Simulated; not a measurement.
# KRh2P2, r2SCANh: a self-consistent calculation at fixed positions

Program: an electronic-structure code (development build), plane waves with its own PAW datasets. The cell is strained, with displaced atoms. It was generated, and needn't be a real material.

## Input

Lengths are in Å, energies in eV and positions fractional. Keys for the starting density, mixing and convergence are left out.

```yaml
crystal:
  lattice:
    - [-0.061408, 3.862346, 0.065481]
    - [3.869934, -0.061408, -0.00777]
    - [1.917252, 1.791003, -6.277104]
  atoms:
    - { symbol: K, position: [0.993441, 0.989276, 0.977316] }
    - { symbol: Rh, position: [0.732599, 0.31063, 0.483759] }
    - { symbol: Rh, position: [0.235913, 0.688545, 0.501869] }
    - { symbol: P, position: [0.329012, 0.331054, 0.302986] }
    - { symbol: P, position: [0.633842, 0.637062, 0.690857] }
kpoints:
  mp_grid: { grid: [3, 3, 2], shift: [0, 0, 0] }
magnetization:
  spin_polarized: false
scf:
  occupations: { method: fermi_dirac }
hamiltonian:
  pseudopotentials: { kind: paw }
  xc: r2scanh
basis:
  ecutwfc: 500
```

## Result

The hybrid ran on the mesh above. Its free energy and density were then corrected to a 5×5×3 mesh, by adding the change that an r2SCAN run showed between the two meshes.

- Free energy: -15892.4873 eV per cell, -3178.4975 eV per atom (its zero depends on the PAW datasets)
- Valence electrons: 53
- k-points at the start of the run: 10
- Spin: not polarised

Electrons near each atom are the smooth valence density's integral over a sphere (radii in Å: K 1.40, Rh 1.40, P 1.39). The spheres may overlap, only waves up to 11 Å⁻¹ are summed, and the values aren't ionic charges.

| Atom | Electrons |
|---|---|
| K 1 | 7.86 |
| Rh 2 | 17.03 |
| Rh 3 | 16.99 |
| P 4 | 5.23 |
| P 5 | 5.27 |

Long-wave Fourier components of the smooth valence density, as its integral over the cell times exp(-iG·r), in electrons:

| h k l | d, Å | Re | Im |
|---|---|---|---|
| 0 0 1 | 6.303 | -25.5 | -0.34 |
| 1 0 0 | 3.726 | 2.71 | -0.12 |
| 0 1 1 | 3.702 | 10.9 | 1.26 |
| 0 1 0 | 3.695 | -6.40 | 0.09 |
| 1 0 1 | 3.655 | 4.59 | 0.92 |
| 0 0 2 | 3.152 | 24.0 | 3.34 |
| 1 0 -1 | 2.892 | 6.96 | -0.24 |
| 0 1 2 | 2.851 | 1.92 | 1.54 |
| 0 1 -1 | 2.841 | 16.4 | -0.49 |
| 1 0 2 | 2.795 | 4.75 | 1.47 |
| 1 -1 0 | 2.776 | -10.7 | -1.86 |
| 1 1 1 | 2.690 | -11.2 | -0.92 |
| 1 -1 -1 | 2.567 | 20.9 | 0.19 |
| 1 -1 1 | 2.516 | 19.6 | 2.76 |

This state isn't known to be the ground state.
